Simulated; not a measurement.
# Br6Al2Cs2, a composed functional: a self-consistent calculation at fixed positions

Program: an electronic-structure code (development build), plane waves with its own PAW datasets. The cell is a known structure type with other elements put in, at an estimated volume. It was generated, and needn't be a real material.

## Input

Lengths are in Å, energies in eV and positions fractional. Keys for the starting density, mixing and convergence are left out.

```yaml
crystal:
  lattice:
    - [3.863661, 6.692057, 0.0]
    - [-3.863661, 6.692057, 0.0]
    - [0.0, 0.0, 6.625456]
  atoms:
    - { symbol: Br, position: [0.1614, 0.6772, 0.2715] }
    - { symbol: Br, position: [0.3228, 0.8386, 0.7715] }
    - { symbol: Br, position: [0.1614, 0.1614, 0.2715] }
    - { symbol: Br, position: [0.8386, 0.3228, 0.7715] }
    - { symbol: Br, position: [0.6772, 0.1614, 0.2715] }
    - { symbol: Br, position: [0.8386, 0.8386, 0.7715] }
    - { symbol: Al, position: [0.0, 0.0, 0.9954] }
    - { symbol: Al, position: [0.0, 0.0, 0.4954] }
    - { symbol: Cs, position: [0.3333, 0.3334, 0.75] }
    - { symbol: Cs, position: [0.6666, 0.6667, 0.25] }
kpoints:
  mp_grid: { grid: [3, 3, 3], shift: [0.0, 0.0, 0.0] }
magnetization:
  spin_polarized: false
scf:
  occupations: { method: fermi_dirac }
  lower_state_search: "off"
hamiltonian:
  pseudopotentials: { kind: paw }
  xc: { exchange: slater, correlation: vwn5 }
basis:
  ecutwfc: 420
```

## Result

- Free energy: -28213.7335 eV per cell, -2821.3734 eV per atom (its zero depends on the PAW datasets)
- Energy extrapolated to zero smearing: -28213.6673 eV per cell
- Valence electrons: 66
- k-points at the start of the run: 10
- Spin: not polarised

Electrons near each atom are the smooth valence density's integral over a sphere (radii in Å: Br 1.40, Al 1.40, Cs 1.40). The spheres may overlap, only waves up to 11 Å⁻¹ are summed, and the values aren't ionic charges.

| Atom | Electrons |
|---|---|
| Br 1 | 6.05 |
| Br 2 | 6.05 |
| Br 3 | 6.05 |
| Br 4 | 6.05 |
| Br 5 | 6.05 |
| Br 6 | 6.05 |
| Al 7 | 1.86 |
| Al 8 | 1.86 |
| Cs 9 | 6.66 |
| Cs 10 | 6.66 |

Long-wave Fourier components of the smooth valence density, as its integral over the cell times exp(-iG·r), in electrons:

| h k l | d, Å | Re | Im |
|---|---|---|---|
| 0 1 0 | 6.692 | 4.48 | 0.00 |
| 1 0 0 | 6.692 | 4.48 | 0.00 |
| 1 1 0 | 6.692 | 4.48 | 0.00 |
| 0 1 1 | 4.708 | 1.68 | 1.08 |
| 0 1 -1 | 4.708 | -1.68 | 1.09 |
| 1 0 1 | 4.708 | 1.68 | 1.09 |
| 1 0 -1 | 4.708 | -1.68 | 1.08 |
| 1 1 1 | 4.708 | -1.68 | -1.09 |
| 1 1 -1 | 4.708 | 1.68 | -1.09 |
| 1 -1 0 | 3.864 | 2.63 | 0.01 |
| 1 2 0 | 3.864 | 2.63 | 0.00 |
| 2 1 0 | 3.864 | 2.63 | 0.00 |
| 0 2 0 | 3.346 | -12.5 | 0.00 |
| 2 0 0 | 3.346 | -12.5 | 0.00 |

This state isn't known to be the ground state.
